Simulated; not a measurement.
# Ag2P2Eu2, PBE: a self-consistent calculation at fixed positions

Program: an electronic-structure code (development build), plane waves with its own PAW datasets. The cell is strained, with displaced atoms. It was generated, and needn't be a real material.

## Input

Lengths are in Å, energies in eV and positions fractional. Keys for the starting density, mixing and convergence are left out.

```yaml
crystal:
  lattice:
    - [2.009689, 3.598512, 0.007634]
    - [-2.189624, 3.702397, 0.013589]
    - [-0.010918, 0.022462, 7.943913]
  atoms:
    - { symbol: Ag, position: [0.332036, 0.319127, 0.753863] }
    - { symbol: Ag, position: [0.688794, 0.637874, 0.237277] }
    - { symbol: P, position: [0.333806, 0.326753, 0.25616] }
    - { symbol: P, position: [0.668117, 0.643868, 0.751316] }
    - { symbol: Eu, position: [0.987177, 0.011229, 0.99509] }
    - { symbol: Eu, position: [0.991458, 0.999904, 0.495584] }
kpoints:
  mp_grid: { grid: [5, 5, 3], shift: [0.5, 0.0, 0.5] }
magnetization:
  spin_polarized: false
scf:
  occupations: { method: gaussian, width: 0.1912 }
  lower_state_search: "off"
hamiltonian:
  pseudopotentials: { kind: paw }
  xc: pbe
basis:
  ecutwfc: 420
```

## Result

- Free energy: -34216.0769 eV per cell, -5702.6795 eV per atom (its zero depends on the PAW datasets)
- Energy extrapolated to zero smearing: -34215.4883 eV per cell
- Valence electrons: 82
- k-points at the start of the run: 38
- Spin: not polarised

Electrons near each atom are the smooth valence density's integral over a sphere (radii in Å: Ag 1.40, P 1.39, Eu 1.40). The spheres may overlap, only waves up to 11 Å⁻¹ are summed, and the values aren't ionic charges.

| Atom | Electrons |
|---|---|
| Ag 1 | 18.41 |
| Ag 2 | 18.42 |
| P 3 | 4.76 |
| P 4 | 4.74 |
| Eu 5 | 14.79 |
| Eu 6 | 14.76 |

Long-wave Fourier components of the smooth valence density, as its integral over the cell times exp(-iG·r), in electrons:

| h k l | d, Å | Re | Im |
|---|---|---|---|
| 0 0 1 | 7.944 | 1.73 | 0.10 |
| 0 0 2 | 3.972 | -11.4 | 0.03 |
| 0 1 0 | 3.717 | 4.48 | -3.18 |
| 1 1 0 | 3.647 | 5.20 | -0.53 |
| 1 0 0 | 3.562 | 7.34 | 2.32 |
| 0 1 1 | 3.373 | 18.1 | 2.61 |
| 0 1 -1 | 3.360 | -19.7 | -2.86 |
| 1 1 1 | 3.321 | -19.6 | -2.49 |
| 1 1 -1 | 3.307 | 18.3 | -0.01 |
| 1 0 1 | 3.251 | 19.6 | -0.45 |
| 1 0 -1 | 3.249 | -20.7 | 2.61 |
| 0 1 2 | 2.721 | 33.4 | 3.25 |
| 0 1 -2 | 2.707 | 29.1 | -0.59 |
| 1 1 2 | 2.694 | 28.4 | 2.86 |

This state isn't known to be the ground state.
